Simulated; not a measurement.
# Au8Ho2, PBE +U: a self-consistent calculation at fixed positions

Program: an electronic-structure code (development build), plane waves with its own PAW datasets. The cell matches entry 1510539 of the Crystallography Open Database, at 0.983 times its volume per atom.

## Input

Lengths are in Å, energies in eV and positions fractional. Keys for the starting density, mixing and convergence are left out.

```yaml
crystal:
  lattice:
    - [0.0, 0.0, 4.14977165]
    - [6.61477975, 0.0, 0.0]
    - [0.0, 6.61477975, 0.0]
  atoms:
    - { symbol: Au, position: [0.0, 0.2, 0.4] }
    - { symbol: Au, position: [0.5, 0.7, 0.9] }
    - { symbol: Au, position: [0.0, 0.6, 0.2] }
    - { symbol: Au, position: [0.5, 0.1, 0.7] }
    - { symbol: Au, position: [0.0, 0.8, 0.6] }
    - { symbol: Au, position: [0.5, 0.3, 0.1] }
    - { symbol: Au, position: [0.0, 0.4, 0.8] }
    - { symbol: Au, position: [0.5, 0.9, 0.3] }
    - { symbol: Ho, position: [0.0, 0.0, 0.0] }
    - { symbol: Ho, position: [0.5, 0.5, 0.5] }
kpoints:
  mp_grid: { grid: [4, 3, 3], shift: [0.0, 0.0, 0.0] }
magnetization:
  spin_polarized: true
scf:
  occupations: { method: gaussian, width: 0.0116 }
hamiltonian:
  pseudopotentials: { kind: paw }
  xc: pbe
  hubbard:
    projectors: all-electron-ortho-atomic
    sites: [{ species: Ho, l: f, u: 3.24, j: 0.42 }]
basis:
  ecutwfc: 420
```

## Result

- Free energy: -127838.7353 eV per cell, -12783.8735 eV per atom (its zero depends on the PAW datasets)
- Energy extrapolated to zero smearing: -127838.7353 eV per cell
- Valence electrons: 194
- k-points at the start of the run: 19 (the crystal's symmetry wasn't imposed)
- Spin: collinear
- Total spin moment of the cell: about 8.0 μB

Electrons near each atom are the smooth valence density's integral over a sphere (radii in Å: Au 1.40, Ho 1.40). The spheres may overlap, only waves up to 11 Å⁻¹ are summed, and the values aren't ionic charges. The spin moments are the program's own, from other spheres that don't overlap.

| Atom | Electrons | Spin moment, μB |
|---|---|---|
| Au 1 | 17.91 | 0.00 |
| Au 2 | 17.91 | 0.00 |
| Au 3 | 17.91 | 0.00 |
| Au 4 | 17.91 | 0.00 |
| Au 5 | 17.91 | 0.00 |
| Au 6 | 17.91 | 0.00 |
| Au 7 | 17.91 | 0.00 |
| Au 8 | 17.91 | 0.00 |
| Ho 9 | 18.94 | 3.98 |
| Ho 10 | 18.94 | 3.98 |

Long-wave Fourier components of the smooth valence density, as its integral over the cell times exp(-iG·r), in electrons:

| h k l | d, Å | Re | Im |
|---|---|---|---|
| 0 1 1 | 4.677 | 3.15 | 0.00 |
| 0 1 -1 | 4.677 | 3.15 | 0.00 |
| 1 0 1 | 3.515 | 3.08 | 0.00 |
| 1 0 -1 | 3.515 | 3.08 | 0.00 |
| 1 1 0 | 3.515 | 3.07 | 0.00 |
| 1 -1 0 | 3.515 | 3.07 | 0.00 |
| 0 0 2 | 3.307 | 3.10 | 0.00 |
| 0 2 0 | 3.307 | 3.09 | 0.00 |
| 1 1 2 | 2.409 | 96.4 | 0.00 |
| 1 1 -2 | 2.409 | 3.97 | 0.00 |
| 1 2 1 | 2.409 | 3.98 | 0.00 |
| 1 2 -1 | 2.409 | 96.4 | 0.00 |
| 1 -2 1 | 2.409 | 96.4 | 0.00 |
| 1 -2 -1 | 2.409 | 3.98 | 0.00 |

This state isn't known to be the ground state. An open f shell has many self-consistent states, and a run often ends in a higher one.
